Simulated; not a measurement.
# Ca6Si2B2, a composed functional: a self-consistent calculation at fixed positions

Program: an electronic-structure code (development build), plane waves with its own PAW datasets. The cell is a known structure type with other elements put in, at an estimated volume. It was generated, and needn't be a real material.

## Input

Lengths are in Å, energies in eV and positions fractional. Keys for the starting density, mixing and convergence are left out.

```yaml
crystal:
  lattice:
    - [0.0, 6.578716, 0.0]
    - [6.578716, 0.0, 0.0]
    - [3.289358, 3.289358, -4.651936]
  atoms:
    - { symbol: Ca, position: [0.25, 0.2318, 0.5] }
    - { symbol: Ca, position: [0.75, 0.7682, 0.5] }
    - { symbol: Ca, position: [0.26433, 0.26433, 0.97134] }
    - { symbol: Ca, position: [0.23567, 0.73567, 0.02866] }
    - { symbol: Ca, position: [0.73567, 0.73567, 0.02866] }
    - { symbol: Ca, position: [0.76433, 0.26433, 0.97134] }
    - { symbol: Si, position: [0.25, 0.7613, 0.5] }
    - { symbol: Si, position: [0.75, 0.2387, 0.5] }
    - { symbol: B, position: [0.0, 0.0, 0.0] }
    - { symbol: B, position: [0.5, 0.5, 0.0] }
kpoints:
  mp_grid: { grid: [2, 2, 2], shift: [0, 0, 0] }
magnetization:
  spin_polarized: false
scf:
  occupations: { method: fermi_dirac }
hamiltonian:
  pseudopotentials: { kind: paw }
  xc: { preset: r2scan0, exx: 0.085 }
basis:
  ecutwfc: 500
```

## Result

The hybrid ran on the mesh above. Its free energy and density were then corrected to a 4×4×4 mesh, by adding the change that an r2SCAN run showed between the two meshes.

- Free energy: -12514.9654 eV per cell, -1251.4965 eV per atom (its zero depends on the PAW datasets)
- Valence electrons: 74
- k-points at the start of the run: 5
- Spin: not polarised

Electrons near each atom are the smooth valence density's integral over a sphere (radii in Å: Ca 1.40, Si 1.40, B 1.15). The spheres may overlap, only waves up to 11 Å⁻¹ are summed, and the values aren't ionic charges.

| Atom | Electrons |
|---|---|
| Ca 1 | 8.73 |
| Ca 2 | 8.73 |
| Ca 3 | 8.73 |
| Ca 4 | 8.73 |
| Ca 5 | 8.73 |
| Ca 6 | 8.73 |
| Si 7 | 3.11 |
| Si 8 | 3.11 |
| B 9 | 2.88 |
| B 10 | 2.88 |

Long-wave Fourier components of the smooth valence density, as its integral over the cell times exp(-iG·r), in electrons:

| h k l | d, Å | Re | Im |
|---|---|---|---|
| 0 1 0 | 5.372 | -0.63 | 0.00 |
| 0 1 1 | 5.372 | 0.63 | 0.00 |
| 0 0 1 | 4.652 | 14.2 | 0.00 |
| 1 1 1 | 4.652 | 14.6 | 0.00 |
| 1 -1 0 | 4.652 | 14.6 | 0.00 |
| 1 1 0 | 3.289 | -5.69 | 0.00 |
| 1 1 2 | 3.289 | -5.69 | 0.00 |
| 1 -1 1 | 3.289 | -5.69 | 0.00 |
| 1 -1 -1 | 3.289 | -5.69 | 0.00 |
| 0 2 1 | 3.289 | -6.14 | 0.00 |
| 2 0 1 | 3.289 | -5.79 | 0.00 |
| 0 1 2 | 2.805 | 7.01 | 0.00 |
| 0 1 -1 | 2.805 | -7.01 | 0.00 |
| 1 2 1 | 2.805 | 2.13 | 0.00 |

This state isn't known to be the ground state.
